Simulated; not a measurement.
# As4Lu2Ni4, PBE with spin-orbit coupling: a self-consistent calculation at fixed positions

Program: an electronic-structure code (development build), plane waves with its own PAW datasets. The cell is a known structure type with other elements put in, then strained and with its atoms displaced. It was generated, and needn't be a real material.

## Input

Lengths are in Å, energies in eV and positions fractional. Keys for the starting density, mixing and convergence are left out.

```yaml
crystal:
  lattice:
    - [3.882873, -0.022423, -0.007584]
    - [-0.022423, 3.844594, 0.003266]
    - [-0.018476, 0.007957, 9.472913]
  atoms:
    - { symbol: As, position: [0.746497, 0.251724, 0.504406] }
    - { symbol: As, position: [0.213808, 0.727137, 0.502127] }
    - { symbol: As, position: [0.250275, 0.25271, 0.868348] }
    - { symbol: As, position: [0.752295, 0.749331, 0.128755] }
    - { symbol: Lu, position: [0.269002, 0.259889, 0.243427] }
    - { symbol: Lu, position: [0.755356, 0.737317, 0.758233] }
    - { symbol: Ni, position: [0.733432, 0.23989, 0.003307] }
    - { symbol: Ni, position: [0.247269, 0.753237, 0.004575] }
    - { symbol: Ni, position: [0.258195, 0.264653, 0.628213] }
    - { symbol: Ni, position: [0.76224, 0.746122, 0.369309] }
kpoints:
  mp_grid: { grid: [5, 5, 2], shift: [0.0, 0.5, 0.0] }
magnetization:
  noncollinear: true
  spin_orbit: true
scf:
  occupations: { method: fermi_dirac }
hamiltonian:
  pseudopotentials: { kind: paw_fr }
  xc: pbe
basis:
  ecutwfc: 420
```

## Result

- Free energy: -72289.8308 eV per cell, -7228.9831 eV per atom (its zero depends on the PAW datasets)
- Energy extrapolated to zero smearing: -72289.7655 eV per cell
- Valence electrons: 182
- k-points at the start of the run: 26
- Spin: spinor wavefunctions, with every site's spin moment under 0.01 μB

Electrons near each atom are the smooth valence density's integral over a sphere (radii in Å: As 1.40, Lu 1.40, Ni 1.38). The spheres may overlap, only waves up to 11 Å⁻¹ are summed, and the values aren't ionic charges.

| Atom | Electrons |
|---|---|
| As 1 | 14.69 |
| As 2 | 14.81 |
| As 3 | 14.70 |
| As 4 | 14.82 |
| Lu 5 | 22.98 |
| Lu 6 | 22.99 |
| Ni 7 | 18.27 |
| Ni 8 | 18.27 |
| Ni 9 | 18.60 |
| Ni 10 | 18.49 |

Long-wave Fourier components of the smooth valence density, as its integral over the cell times exp(-iG·r), in electrons:

| h k l | d, Å | Re | Im |
|---|---|---|---|
| 0 0 1 | 9.473 | 4.14 | -0.30 |
| 0 0 2 | 4.736 | 11.6 | -2.23 |
| 1 0 0 | 3.883 | -0.11 | 0.32 |
| 0 1 0 | 3.844 | -5.29 | -0.04 |
| 1 0 -1 | 3.598 | -3.64 | -1.26 |
| 1 0 1 | 3.588 | -3.88 | 1.61 |
| 0 1 1 | 3.564 | 4.24 | -0.61 |
| 0 1 -1 | 3.560 | 3.44 | 1.80 |
| 0 0 3 | 3.158 | 7.48 | -0.68 |
| 1 0 -2 | 3.009 | 12.6 | -1.80 |
| 1 0 2 | 2.997 | -8.04 | 1.88 |
| 0 1 2 | 2.987 | -8.32 | 0.65 |
| 0 1 -2 | 2.982 | 12.6 | -0.83 |
| 1 -1 0 | 2.748 | 32.3 | -5.74 |

This state isn't known to be the ground state.
